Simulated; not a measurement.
# IrTaHg4Pd4, a composed functional: a self-consistent calculation at fixed positions

Program: an electronic-structure code (development build), plane waves with its own PAW datasets. The cell is a stack of two films. It was generated, and needn't be a real material.

## Input

Lengths are in Å, energies in eV and positions fractional. Keys for the starting density, mixing and convergence are left out.

```yaml
crystal:
  lattice:
    - [3.731906, -0.04025, -0.029598]
    - [0.031248, -2.950429, 0.068714]
    - [-0.122148, -0.36527, 15.860511]
  atoms:
    - { symbol: Ir, position: [0.517188, 0.829654, 0.050684] }
    - { symbol: Ta, position: [0.98604, 0.276502, 0.146447] }
    - { symbol: Hg, position: [0.089191, 0.189005, 0.35196] }
    - { symbol: Hg, position: [0.085151, 0.322056, 0.540383] }
    - { symbol: Hg, position: [0.074516, 0.14542, 0.744859] }
    - { symbol: Hg, position: [0.999242, 0.185252, 0.929134] }
    - { symbol: Pd, position: [0.60397, 0.742982, 0.258985] }
    - { symbol: Pd, position: [0.497443, 0.657897, 0.418983] }
    - { symbol: Pd, position: [0.527886, 0.65397, 0.645313] }
    - { symbol: Pd, position: [0.510752, 0.60973, 0.833534] }
kpoints:
  mp_grid: { grid: [5, 6, 2], shift: [0.0, 0.5, 0.5] }
magnetization:
  spin_polarized: false
scf:
  occupations: { method: fermi_dirac }
  lower_state_search: "off"
hamiltonian:
  pseudopotentials: { kind: paw }
  xc: { exchange: { pbe: 0.4, b88: 0.6 }, correlation: pbe }
basis:
  ecutwfc: 420
```

## Result

- Free energy: -105200.1126 eV per cell, -10520.0113 eV per atom (its zero depends on the PAW datasets)
- Energy extrapolated to zero smearing: -105200.0275 eV per cell
- Valence electrons: 182
- k-points at the start of the run: 30
- Spin: not polarised

Electrons near each atom are the smooth valence density's integral over a sphere (radii in Å: Ir 1.40, Ta 1.40, Hg 1.40, Pd 1.40). The spheres may overlap, only waves up to 11 Å⁻¹ are summed, and the values aren't ionic charges.

| Atom | Electrons |
|---|---|
| Ir 1 | 15.86 |
| Ta 2 | 11.04 |
| Hg 3 | 19.09 |
| Hg 4 | 18.69 |
| Hg 5 | 18.80 |
| Hg 6 | 18.72 |
| Pd 7 | 17.45 |
| Pd 8 | 17.72 |
| Pd 9 | 17.30 |
| Pd 10 | 17.43 |

Long-wave Fourier components of the smooth valence density, as its integral over the cell times exp(-iG·r), in electrons:

| h k l | d, Å | Re | Im |
|---|---|---|---|
| 0 0 1 | 15.846 | -8.58 | 5.02 |
| 0 0 2 | 7.923 | -6.92 | 16.0 |
| 0 0 3 | 5.282 | 8.67 | -3.99 |
| 0 0 4 | 3.962 | -8.50 | -7.76 |
| 1 0 0 | 3.731 | -2.37 | -8.39 |
| 1 0 -1 | 3.645 | -7.87 | 7.51 |
| 1 0 1 | 3.618 | 9.11 | 17.1 |
| 1 0 -2 | 3.397 | 0.20 | -9.69 |
| 1 0 2 | 3.354 | 10.6 | -1.99 |
| 0 0 5 | 3.169 | 0.25 | 4.01 |
| 1 0 -3 | 3.071 | 4.98 | -8.48 |
| 1 0 3 | 3.024 | -16.1 | 8.77 |
| 0 1 0 | 2.947 | -6.97 | -3.24 |
| 0 1 1 | 2.922 | 23.7 | -4.52 |

This state isn't known to be the ground state.
